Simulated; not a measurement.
# Sn2Fe2As4O4, a composed functional: a self-consistent calculation at fixed positions

Program: an electronic-structure code (development build), plane waves with its own PAW datasets. The cell is a known structure type with other elements put in, then strained and with its atoms displaced. It was generated, and needn't be a real material.

## Input

Lengths are in Å, energies in eV and positions fractional. Keys for the starting density, mixing and convergence are left out.

```yaml
crystal:
  lattice:
    - [-0.045089, 5.330697, -0.003798]
    - [6.391453, -2.71949, -0.022743]
    - [1.43453, -0.007919, -5.733992]
  atoms:
    - { symbol: Sn, position: [0.192056, 0.006615, 0.748749] }
    - { symbol: Sn, position: [0.80073, 0.994845, 0.254446] }
    - { symbol: Fe, position: [0.502306, 0.504256, 0.998465] }
    - { symbol: Fe, position: [0.993979, 0.489846, 0.485111] }
    - { symbol: As, position: [0.757383, 0.405567, 0.810389] }
    - { symbol: As, position: [0.344072, 0.607063, 0.673047] }
    - { symbol: As, position: [0.244808, 0.60631, 0.180726] }
    - { symbol: As, position: [0.620731, 0.393069, 0.329279] }
    - { symbol: O, position: [0.176518, 0.192573, 0.028913] }
    - { symbol: O, position: [0.008413, 0.817664, 0.444517] }
    - { symbol: O, position: [0.804094, 0.802224, 0.959755] }
    - { symbol: O, position: [0.02045, 0.192461, 0.532367] }
kpoints:
  mp_grid: { grid: [4, 3, 3], shift: [0.0, 0.0, 0.5] }
magnetization:
  spin_polarized: false
scf:
  occupations: { method: fermi_dirac }
  lower_state_search: "off"
hamiltonian:
  pseudopotentials: { kind: paw }
  xc: { exchange: { rpw86: 0.75, rpbe: 0.25 }, correlation: lyp }
basis:
  ecutwfc: 420
```

## Result

- Free energy: -42932.9076 eV per cell, -3577.7423 eV per atom (its zero depends on the PAW datasets)
- Energy extrapolated to zero smearing: -42932.8035 eV per cell
- Valence electrons: 144
- k-points at the start of the run: 19
- Spin: not polarised

Electrons near each atom are the smooth valence density's integral over a sphere (radii in Å: Sn 1.40, Fe 1.40, As 1.40, O 0.95). The spheres may overlap, only waves up to 11 Å⁻¹ are summed, and the values aren't ionic charges.

| Atom | Electrons |
|---|---|
| Sn 1 | 12.17 |
| Sn 2 | 12.16 |
| Fe 3 | 16.85 |
| Fe 4 | 17.06 |
| As 5 | 14.26 |
| As 6 | 14.24 |
| As 7 | 14.39 |
| As 8 | 14.33 |
| O 9 | 5.58 |
| O 10 | 5.57 |
| O 11 | 5.59 |
| O 12 | 5.61 |

Long-wave Fourier components of the smooth valence density, as its integral over the cell times exp(-iG·r), in electrons:

| h k l | d, Å | Re | Im |
|---|---|---|---|
| 0 1 0 | 6.172 | -39.6 | 0.10 |
| 0 0 1 | 5.728 | -2.15 | -1.24 |
| 1 -1 0 | 4.924 | 8.53 | 0.55 |
| 1 0 0 | 4.864 | 7.17 | -1.63 |
| 0 1 1 | 4.835 | 1.39 | 2.40 |
| 1 -1 -1 | 3.927 | 13.7 | 0.42 |
| 1 0 1 | 3.902 | -13.9 | 0.81 |
| 0 1 -1 | 3.762 | -0.56 | 2.01 |
| 1 -1 1 | 3.567 | 36.0 | 0.67 |
| 1 0 -1 | 3.540 | -33.5 | 0.45 |
| 1 -2 0 | 3.284 | 36.1 | 1.73 |
| 1 1 0 | 3.231 | 33.5 | -0.82 |
| 1 -2 -1 | 3.125 | -37.6 | -1.50 |
| 0 2 0 | 3.086 | 37.2 | 0.48 |

This state isn't known to be the ground state.
